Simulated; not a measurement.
# Sr8O8, PBEsol +U: a self-consistent calculation at fixed positions

Program: an electronic-structure code (development build), plane waves with its own PAW datasets. The cell is a crystal's, with a point defect. It was generated, and needn't be a real material.

## Input

Lengths are in Å, energies in eV and positions fractional. Keys for the starting density, mixing and convergence are left out.

```yaml
crystal:
  lattice:
    - [0.0, 5.20412575, 5.20412575]
    - [5.20412575, 0.0, 5.20412575]
    - [5.20412575, 5.20412575, 0.0]
  atoms:
    - { symbol: Sr, position: [0.0, 0.0, 0.0] }
    - { symbol: Sr, position: [0.01265481, 0.01265481, 0.48734519] }
    - { symbol: Sr, position: [0.01265481, 0.48734519, 0.01265481] }
    - { symbol: Sr, position: [0.01265481, 0.48734519, 0.48734519] }
    - { symbol: Sr, position: [0.48734519, 0.01265481, 0.01265481] }
    - { symbol: Sr, position: [0.48734519, 0.01265481, 0.48734519] }
    - { symbol: Sr, position: [0.48734519, 0.48734519, 0.01265481] }
    - { symbol: Sr, position: [0.5, 0.5, 0.5] }
    - { symbol: O, position: [0.25, 0.25, 0.25] }
    - { symbol: O, position: [0.25, 0.25, 0.75] }
    - { symbol: O, position: [0.25, 0.75, 0.25] }
    - { symbol: O, position: [0.25, 0.75, 0.75] }
    - { symbol: O, position: [0.75, 0.25, 0.25] }
    - { symbol: O, position: [0.75, 0.25, 0.75] }
    - { symbol: O, position: [0.75, 0.75, 0.25] }
    - { symbol: O, position: [0.75, 0.75, 0.75], spin: 1.0 }
kpoints:
  mp_grid: { grid: [3, 3, 3], shift: [0.0, 0.0, 0.0] }
magnetization:
  spin_polarized: true
scf:
  occupations: { method: fermi_dirac, width: 0.0283 }
hamiltonian:
  pseudopotentials: { kind: paw }
  xc: pbesol
  hubbard:
    projectors: all-electron-ortho-atomic
    sites: [{ species: O, l: p, u_eff: 8.43 }]
basis:
  ecutwfc: 420
total_charge: 1
```

## Result

- Free energy: -32440.3391 eV per cell, -2027.5212 eV per atom (its zero depends on the PAW datasets)
- Energy extrapolated to zero smearing: -32440.3391 eV per cell
- Valence electrons: 127
- k-points at the start of the run: 14 (the crystal's symmetry wasn't imposed)
- Spin: collinear
- Total spin moment of the cell: about 1.0 μB

Electrons near each atom are the smooth valence density's integral over a sphere (radii in Å: Sr 1.40, O 0.95). The spheres may overlap, only waves up to 11 Å⁻¹ are summed, and the values aren't ionic charges. The spin moments are the program's own, from other spheres that don't overlap.

| Atom | Electrons | Spin moment, μB |
|---|---|---|
| Sr 1 | 8.06 | 0.00 |
| Sr 2 | 8.06 | 0.00 |
| Sr 3 | 8.06 | 0.00 |
| Sr 4 | 8.06 | 0.00 |
| Sr 5 | 8.06 | 0.00 |
| Sr 6 | 8.06 | 0.00 |
| Sr 7 | 8.06 | 0.00 |
| Sr 8 | 8.06 | 0.00 |
| O 9 | 5.78 | 0.00 |
| O 10 | 5.69 | 0.00 |
| O 11 | 5.69 | 0.00 |
| O 12 | 5.69 | 0.00 |
| O 13 | 5.69 | 0.00 |
| O 14 | 5.69 | 0.00 |
| O 15 | 5.69 | 0.00 |
| O 16 | 5.43 | 0.92 |

Long-wave Fourier components of the smooth valence density, as its integral over the cell times exp(-iG·r), in electrons:

| h k l | d, Å | Re | Im |
|---|---|---|---|
| 0 0 1 | 6.009 | 0.00 | -3.92 |
| 0 1 0 | 6.009 | 0.00 | -3.99 |
| 1 0 0 | 6.009 | 0.00 | -3.99 |
| 1 1 1 | 6.009 | 0.00 | 3.99 |
| 0 1 1 | 5.204 | 0.31 | 0.00 |
| 1 0 1 | 5.204 | 0.31 | 0.00 |
| 1 1 0 | 5.204 | 0.31 | 0.00 |
| 1 2 1 | 3.680 | -0.12 | 0.00 |
| 2 1 1 | 3.680 | -0.12 | 0.00 |
| 0 1 -1 | 3.680 | 0.05 | 0.00 |
| 1 0 -1 | 3.680 | 0.05 | 0.00 |
| 1 1 2 | 3.680 | 0.05 | 0.00 |
| 1 -1 0 | 3.680 | -0.12 | 0.00 |
| 0 1 2 | 3.138 | 0.00 | -0.61 |

This state isn't known to be the ground state.
